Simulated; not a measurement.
# Er4Rh4, PBE: a self-consistent calculation at fixed positions

Program: an electronic-structure code (development build), plane waves with its own PAW datasets. The cell is strained, with displaced atoms. It was generated, and needn't be a real material.

## Input

Lengths are in Å, energies in eV and positions fractional. Keys for the starting density, mixing and convergence are left out.

```yaml
crystal:
  lattice:
    - [3.360844, 0.093944, -3.433429]
    - [0.092886, 6.853335, -0.095002]
    - [3.209938, -0.001058, 3.282523]
  atoms:
    - { symbol: Er, position: [0.98657, 0.992891, 0.011054], spin: 3.0 }
    - { symbol: Er, position: [0.99785, 0.502952, 0.989508], spin: 3.0 }
    - { symbol: Er, position: [0.511846, 0.970742, 0.476393], spin: 3.0 }
    - { symbol: Er, position: [0.516605, 0.470866, 0.53428], spin: 3.0 }
    - { symbol: Rh, position: [0.985715, 0.287856, 0.463222], spin: 1.0 }
    - { symbol: Rh, position: [0.958362, 0.746027, 0.536249], spin: 1.0 }
    - { symbol: Rh, position: [0.503223, 0.239461, 0.994187], spin: 1.0 }
    - { symbol: Rh, position: [0.46163, 0.765667, 0.931684], spin: 1.0 }
kpoints:
  mp_grid: { grid: [4, 3, 4], shift: [0.5, 0.5, 0.5] }
magnetization:
  spin_polarized: true
scf:
  occupations: { method: fermi_dirac }
hamiltonian:
  pseudopotentials: { kind: paw }
  xc: pbe
basis:
  ecutwfc: 420
```

## Result

- Free energy: -73964.8154 eV per cell, -9245.6019 eV per atom (its zero depends on the PAW datasets)
- Energy extrapolated to zero smearing: -73964.6024 eV per cell
- Valence electrons: 156
- k-points at the start of the run: 24
- Spin: collinear
- Total spin moment of the cell: about 10.9 μB

Electrons near each atom are the smooth valence density's integral over a sphere (radii in Å: Er 1.40, Rh 1.40). The spheres may overlap, only waves up to 11 Å⁻¹ are summed, and the values aren't ionic charges. The spin moments are the program's own, from other spheres that don't overlap.

| Atom | Electrons | Spin moment, μB |
|---|---|---|
| Er 1 | 20.13 | 2.66 |
| Er 2 | 20.19 | 2.67 |
| Er 3 | 20.23 | 2.66 |
| Er 4 | 20.25 | 2.68 |
| Rh 5 | 16.35 | 0.05 |
| Rh 6 | 16.39 | 0.05 |
| Rh 7 | 16.30 | 0.05 |
| Rh 8 | 16.39 | 0.05 |

Long-wave Fourier components of the smooth valence density, as the integral over the cell of the density times exp(-iG·r), in electrons:

| h k l | d, Å | Re | Im |
|---|---|---|---|
| 0 1 0 | 6.849 | -1.52 | 1.66 |
| 1 0 0 | 4.801 | -0.06 | 6.90 |
| 0 0 1 | 4.590 | -0.02 | 7.39 |
| 1 1 0 | 4.005 | -4.45 | 1.47 |
| 1 -1 0 | 3.861 | -6.64 | -1.35 |
| 0 1 1 | 3.813 | -4.41 | -7.48 |
| 0 1 -1 | 3.813 | 14.4 | 6.41 |
| 0 2 0 | 3.425 | 14.7 | 17.8 |
| 1 0 -1 | 3.354 | 16.1 | -1.16 |
| 1 0 1 | 3.282 | 17.3 | -13.7 |
| 1 1 -1 | 3.045 | 6.60 | 0.21 |
| 1 1 1 | 2.991 | 4.33 | 7.31 |
| 1 -1 -1 | 2.981 | -5.37 | -3.67 |
| 1 -1 1 | 2.929 | -0.62 | 2.14 |

This state isn't known to be the ground state. An open f shell has many self-consistent states, and a run often ends in a higher one.
